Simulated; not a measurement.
# Rh2Cs4F12, PBE: a self-consistent calculation at fixed positions

Program: an electronic-structure code (development build), plane waves with its own PAW datasets. The cell is a slab in vacuum. It was generated, and needn't be a real material.

## Input

Lengths are in Å, energies in eV and positions fractional. Keys for the starting density, mixing and convergence are left out.

```yaml
crystal:
  lattice:
    - [11.125076, 0.0, 0.0]
    - [1.912341, -6.025797, 0.0]
    - [0.0, 0.0, 17.636185]
  atoms:
    - { symbol: Rh, position: [0.23656, 0.10319, 0.065301] }
    - { symbol: Rh, position: [0.689774, 0.405775, 0.222191] }
    - { symbol: Cs, position: [0.853289, 0.294415, 0.038505] }
    - { symbol: Cs, position: [0.308661, 0.59571, 0.199943] }
    - { symbol: Cs, position: [0.613325, 0.950957, 0.09879] }
    - { symbol: Cs, position: [0.060486, 0.216705, 0.263479] }
    - { symbol: F, position: [0.112914, 0.387577, 0.103263] }
    - { symbol: F, position: [0.564328, 0.678924, 0.252058] }
    - { symbol: F, position: [0.343991, 0.267204, 0.048465] }
    - { symbol: F, position: [0.793165, 0.569304, 0.200346] }
    - { symbol: F, position: [0.345414, 0.884669, 0.040959] }
    - { symbol: F, position: [0.794561, 0.118026, 0.183472] }
    - { symbol: F, position: [0.11666, 0.938832, 0.09284] }
    - { symbol: F, position: [0.575931, 0.263511, 0.248801] }
    - { symbol: F, position: [0.845282, 0.839217, 0.027945] }
    - { symbol: F, position: [0.322979, 0.054385, 0.163209] }
    - { symbol: F, position: [0.603922, 0.446079, 0.132933] }
    - { symbol: F, position: [0.073282, 0.72393, 0.270984] }
kpoints:
  mp_grid: { grid: [2, 3, 1], shift: [0.5, 0.0, 0.0] }
magnetization:
  spin_polarized: false
scf:
  occupations: { method: fermi_dirac }
  lower_state_search: "off"
hamiltonian:
  pseudopotentials: { kind: paw }
  xc: pbe
basis:
  ecutwfc: 420
```

## Result

- Free energy: -45187.8779 eV per cell, -2510.4377 eV per atom (its zero depends on the PAW datasets)
- Energy extrapolated to zero smearing: -45187.6199 eV per cell
- Valence electrons: 154
- k-points at the start of the run: 3
- Spin: not polarised

Electrons near each atom are the smooth valence density's integral over a sphere (radii in Å: Rh 1.40, Cs 1.40, F 0.96). The spheres may overlap, only waves up to 11 Å⁻¹ are summed, and the values aren't ionic charges.

| Atom | Electrons |
|---|---|
| Rh 1 | 17.72 |
| Rh 2 | 17.27 |
| Cs 3 | 6.68 |
| Cs 4 | 6.69 |
| Cs 5 | 6.70 |
| Cs 6 | 6.67 |
| F 7 | 6.65 |
| F 8 | 6.66 |
| F 9 | 6.73 |
| F 10 | 6.74 |
| F 11 | 6.99 |
| F 12 | 6.66 |
| F 13 | 6.64 |
| F 14 | 6.73 |
| F 15 | 6.59 |
| F 16 | 6.63 |
| F 17 | 6.72 |
| F 18 | 6.59 |

Long-wave Fourier components of the smooth valence density, as the integral over the cell of the density times exp(-iG·r), in electrons:

| h k l | d, Å | Re | Im |
|---|---|---|---|
| 0 0 1 | 17.636 | 79.5 | -105 |
| 1 0 0 | 10.604 | -5.61 | -0.57 |
| 1 0 1 | 9.088 | 7.37 | -3.90 |
| 1 0 -1 | 9.088 | -9.58 | -19.6 |
| 0 0 2 | 8.818 | -20.5 | -74.0 |
| 1 0 2 | 6.780 | 2.92 | -19.7 |
| 1 0 -2 | 6.780 | 16.9 | -32.9 |
| 1 1 0 | 6.090 | 7.67 | -26.5 |
| 0 1 0 | 6.026 | 3.22 | -21.8 |
| 0 0 3 | 5.879 | -13.1 | -6.47 |
| 1 1 1 | 5.756 | -26.2 | -31.4 |
| 1 1 -1 | 5.756 | 8.75 | -1.17 |
| 0 1 1 | 5.702 | 3.68 | -3.60 |
| 0 1 -1 | 5.702 | 32.2 | -25.1 |

This state isn't known to be the ground state.
